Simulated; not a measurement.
# Y2F2O2, PBE: a self-consistent calculation at fixed positions

Program: an electronic-structure code (development build), plane waves with its own PAW datasets. The cell is a slab in vacuum. It was generated, and needn't be a real material.

## Input

Lengths are in Å, energies in eV and positions fractional. Keys for the starting density, mixing and convergence are left out.

```yaml
crystal:
  lattice:
    - [3.868173, 0.0, 0.0]
    - [-0.043135, 6.881937, 0.0]
    - [0.0, 0.0, 15.040846]
  atoms:
    - { symbol: "Y", position: [0.017416, 0.651316, 0.103295] }
    - { symbol: "Y", position: [0.492579, 0.181551, 0.109812] }
    - { symbol: F, position: [0.993539, 0.989621, 0.155345] }
    - { symbol: F, position: [0.50106, 0.834375, 0.050204] }
    - { symbol: O, position: [0.989426, 0.310354, 0.050457] }
    - { symbol: O, position: [0.518018, 0.525106, 0.165978] }
kpoints:
  mp_grid: { grid: [5, 3, 1], shift: [0.0, 0.5, 0.0] }
magnetization:
  spin_polarized: false
scf:
  occupations: { method: fermi_dirac }
  lower_state_search: "off"
hamiltonian:
  pseudopotentials: { kind: paw }
  xc: pbe
basis:
  ecutwfc: 420
```

## Result

- Free energy: -10458.3782 eV per cell, -1743.0630 eV per atom (its zero depends on the PAW datasets)
- Energy extrapolated to zero smearing: -10458.3782 eV per cell
- Valence electrons: 48
- k-points at the start of the run: 8
- Spin: not polarised

Electrons near each atom are the smooth valence density's integral over a sphere (radii in Å: Y 1.40, F 0.96, O 0.95). The spheres may overlap, only waves up to 11 Å⁻¹ are summed, and the values aren't ionic charges.

| Atom | Electrons |
|---|---|
| Y 1 | 8.71 |
| Y 2 | 8.71 |
| F 3 | 6.70 |
| F 4 | 6.70 |
| O 5 | 5.59 |
| O 6 | 5.58 |

Long-wave Fourier components of the smooth valence density, as its integral over the cell times exp(-iG·r), in electrons:

| h k l | d, Å | Re | Im |
|---|---|---|---|
| 0 0 1 | 15.041 | 35.7 | -28.0 |
| 0 0 2 | 7.520 | 9.08 | -37.0 |
| 0 1 0 | 6.882 | 0.57 | 0.84 |
| 0 1 1 | 6.258 | 1.35 | 0.43 |
| 0 1 -1 | 6.258 | 0.19 | 0.57 |
| 0 1 2 | 5.077 | 1.33 | -0.70 |
| 0 1 -2 | 5.077 | 0.25 | 0.61 |
| 0 0 3 | 5.014 | -11.6 | -25.6 |
| 0 1 3 | 4.052 | 0.13 | -1.11 |
| 0 1 -3 | 4.052 | -0.07 | 0.92 |
| 1 0 0 | 3.868 | -0.01 | 0.23 |
| 0 0 4 | 3.760 | -15.4 | -7.98 |
| 1 0 1 | 3.746 | 0.31 | -0.07 |
| 1 0 -1 | 3.746 | -0.14 | 0.11 |

This state isn't known to be the ground state.
